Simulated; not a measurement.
# S8Lu4Ag4, r2SCAN: a self-consistent calculation at fixed positions

Program: an electronic-structure code (development build), plane waves with its own PAW datasets. The cell is a known structure type with other elements put in, then strained and with its atoms displaced. It was generated, and needn't be a real material.

## Input

Lengths are in Å, energies in eV and positions fractional. Keys for the starting density, mixing and convergence are left out.

```yaml
crystal:
  lattice:
    - [14.654369, -0.186958, -0.054446]
    - [-0.055593, 3.869441, 0.017705]
    - [-0.025842, 0.028262, 6.638821]
  atoms:
    - { symbol: S, position: [0.461431, 0.301665, 0.775224] }
    - { symbol: S, position: [0.024188, 0.730422, 0.28161] }
    - { symbol: S, position: [0.9659, 0.259172, 0.727448] }
    - { symbol: S, position: [0.545431, 0.788667, 0.244151] }
    - { symbol: S, position: [0.297118, 0.24884, 0.236326] }
    - { symbol: S, position: [0.206589, 0.740634, 0.726003] }
    - { symbol: S, position: [0.805457, 0.213488, 0.258442] }
    - { symbol: S, position: [0.714558, 0.74313, 0.770258] }
    - { symbol: Lu, position: [0.130558, 0.218243, 0.518567] }
    - { symbol: Lu, position: [0.377078, 0.765792, 0.001626] }
    - { symbol: Lu, position: [0.631867, 0.231148, 0.001264] }
    - { symbol: Lu, position: [0.869104, 0.761796, 0.484482] }
    - { symbol: Ag, position: [0.437166, 0.213799, 0.406438] }
    - { symbol: Ag, position: [0.059923, 0.724943, 0.874562] }
    - { symbol: Ag, position: [0.936379, 0.255971, 0.128596] }
    - { symbol: Ag, position: [0.56983, 0.673502, 0.59934] }
kpoints:
  mp_grid: { grid: [2, 5, 3], shift: [0.5, 0.0, 0.5] }
magnetization:
  spin_polarized: false
scf:
  occupations: { method: fermi_dirac }
  lower_state_search: "off"
hamiltonian:
  pseudopotentials: { kind: paw }
  xc: r2scan
basis:
  ecutwfc: 500
```

## Result

- Free energy: -96657.9715 eV per cell, -6041.1232 eV per atom (its zero depends on the PAW datasets)
- Energy extrapolated to zero smearing: -96657.9715 eV per cell
- Valence electrons: 224
- k-points at the start of the run: 15
- Spin: not polarised

Electrons near each atom are the smooth valence density's integral over a sphere (radii in Å: S 1.32, Lu 1.40, Ag 1.40). The spheres may overlap, only waves up to 11 Å⁻¹ are summed, and the values aren't ionic charges.

| Atom | Electrons |
|---|---|
| S 1 | 5.49 |
| S 2 | 5.47 |
| S 3 | 5.44 |
| S 4 | 5.46 |
| S 5 | 5.40 |
| S 6 | 5.46 |
| S 7 | 5.70 |
| S 8 | 5.38 |
| Lu 9 | 22.74 |
| Lu 10 | 22.68 |
| Lu 11 | 22.68 |
| Lu 12 | 22.81 |
| Ag 13 | 18.17 |
| Ag 14 | 18.17 |
| Ag 15 | 18.41 |
| Ag 16 | 18.21 |

Long-wave Fourier components of the smooth valence density, as the integral over the cell of the density times exp(-iG·r), in electrons:

| h k l | d, Å | Re | Im |
|---|---|---|---|
| 1 0 0 | 14.650 | 0.51 | 2.72 |
| 2 0 0 | 7.325 | 45.0 | 1.21 |
| 0 0 1 | 6.638 | -4.76 | 0.20 |
| 1 0 -1 | 6.064 | -22.1 | 0.91 |
| 1 0 1 | 6.030 | -11.2 | 1.25 |
| 2 0 -1 | 4.937 | -37.2 | 1.91 |
| 2 0 1 | 4.901 | 35.5 | 0.43 |
| 3 0 0 | 4.883 | 1.20 | -0.37 |
| 3 0 -1 | 3.948 | 65.6 | -3.50 |
| 3 0 1 | 3.920 | 82.2 | -2.98 |
| 0 1 0 | 3.868 | 2.75 | -0.90 |
| 1 -1 0 | 3.765 | 2.10 | -4.30 |
| 1 1 0 | 3.715 | -0.08 | -2.63 |
| 4 0 0 | 3.663 | -62.7 | 3.82 |

This state isn't known to be the ground state.
